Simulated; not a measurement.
# Cd4Ce4, PBE +U: a self-consistent calculation at fixed positions

Program: an electronic-structure code (development build), plane waves with its own PAW datasets. The cell is strained, with displaced atoms. It was generated, and needn't be a real material.

## Input

Lengths are in Å, energies in eV and positions fractional. Keys for the starting density, mixing and convergence are left out.

```yaml
crystal:
  lattice:
    - [7.639134, 3.792674, -0.010023]
    - [-0.019088, 7.623525, -0.011732]
    - [-0.002079, -0.005866, 3.807379]
  atoms:
    - { symbol: Cd, position: [0.935775, 0.000863, 0.98139], spin: 0.0 }
    - { symbol: Cd, position: [0.015125, 0.445067, 0.036654], spin: 0.0 }
    - { symbol: Cd, position: [0.47753, 0.260169, 0.002826], spin: 0.0 }
    - { symbol: Cd, position: [0.474513, 0.770177, 0.984756], spin: 0.0 }
    - { symbol: Ce, position: [0.239373, 0.091321, 0.435491], spin: 1.0 }
    - { symbol: Ce, position: [0.25161, 0.579638, 0.485339], spin: 1.0 }
    - { symbol: Ce, position: [0.741799, 0.408772, 0.440486], spin: 1.0 }
    - { symbol: Ce, position: [0.722993, 0.884504, 0.562379], spin: 1.0 }
kpoints:
  mp_grid: { grid: [3, 3, 5], shift: [0.5, 0.5, 0.5] }
magnetization:
  spin_polarized: true
scf:
  occupations: { method: gaussian, width: 0.0146 }
hamiltonian:
  pseudopotentials: { kind: paw }
  xc: pbe
  hubbard:
    projectors: all-electron-ortho-atomic
    sites: [{ species: Ce, l: f, u_eff: 5.99 }]
basis:
  ecutwfc: 420
```

## Result

- Free energy: -59318.0955 eV per cell, -7414.7619 eV per atom (its zero depends on the PAW datasets)
- Energy extrapolated to zero smearing: -59318.0951 eV per cell
- Valence electrons: 128
- k-points at the start of the run: 23
- Spin: collinear
- Total spin moment of the cell: about 6.0 μB

Electrons near each atom are the smooth valence density's integral over a sphere (radii in Å: Cd 1.40, Ce 1.40). The spheres may overlap, only waves up to 11 Å⁻¹ are summed, and the values aren't ionic charges. The spin moments are the program's own, from other spheres that don't overlap.

| Atom | Electrons | Spin moment, μB |
|---|---|---|
| Cd 1 | 18.83 | 0.01 |
| Cd 2 | 18.90 | 0.02 |
| Cd 3 | 18.87 | 0.02 |
| Cd 4 | 18.91 | 0.03 |
| Ce 5 | 9.38 | 1.15 |
| Ce 6 | 9.34 | 1.13 |
| Ce 7 | 9.35 | 1.13 |
| Ce 8 | 9.37 | 1.11 |

Long-wave Fourier components of the smooth valence density, as its integral over the cell times exp(-iG·r), in electrons:

| h k l | d, Å | Re | Im |
|---|---|---|---|
| 1 0 0 | 7.649 | -2.83 | -0.18 |
| 0 1 0 | 6.837 | 0.98 | -5.87 |
| 1 1 0 | 6.809 | -3.56 | 0.70 |
| 1 -1 0 | 4.248 | 0.05 | 13.5 |
| 2 1 0 | 4.229 | -2.49 | 6.92 |
| 2 0 0 | 3.824 | 30.3 | 14.0 |
| 1 2 0 | 3.812 | 34.6 | 8.97 |
| 0 0 1 | 3.807 | 37.2 | -3.54 |
| 0 2 0 | 3.418 | 5.46 | 15.6 |
| 1 0 -1 | 3.410 | 3.08 | 3.65 |
| 1 0 1 | 3.407 | -4.03 | -2.90 |
| 2 2 0 | 3.405 | -12.3 | 13.0 |
| 0 1 -1 | 3.330 | 9.07 | -12.2 |
| 1 1 -1 | 3.328 | 3.81 | -0.19 |

This state isn't known to be the ground state. An open f shell has many self-consistent states, and a run often ends in a higher one.
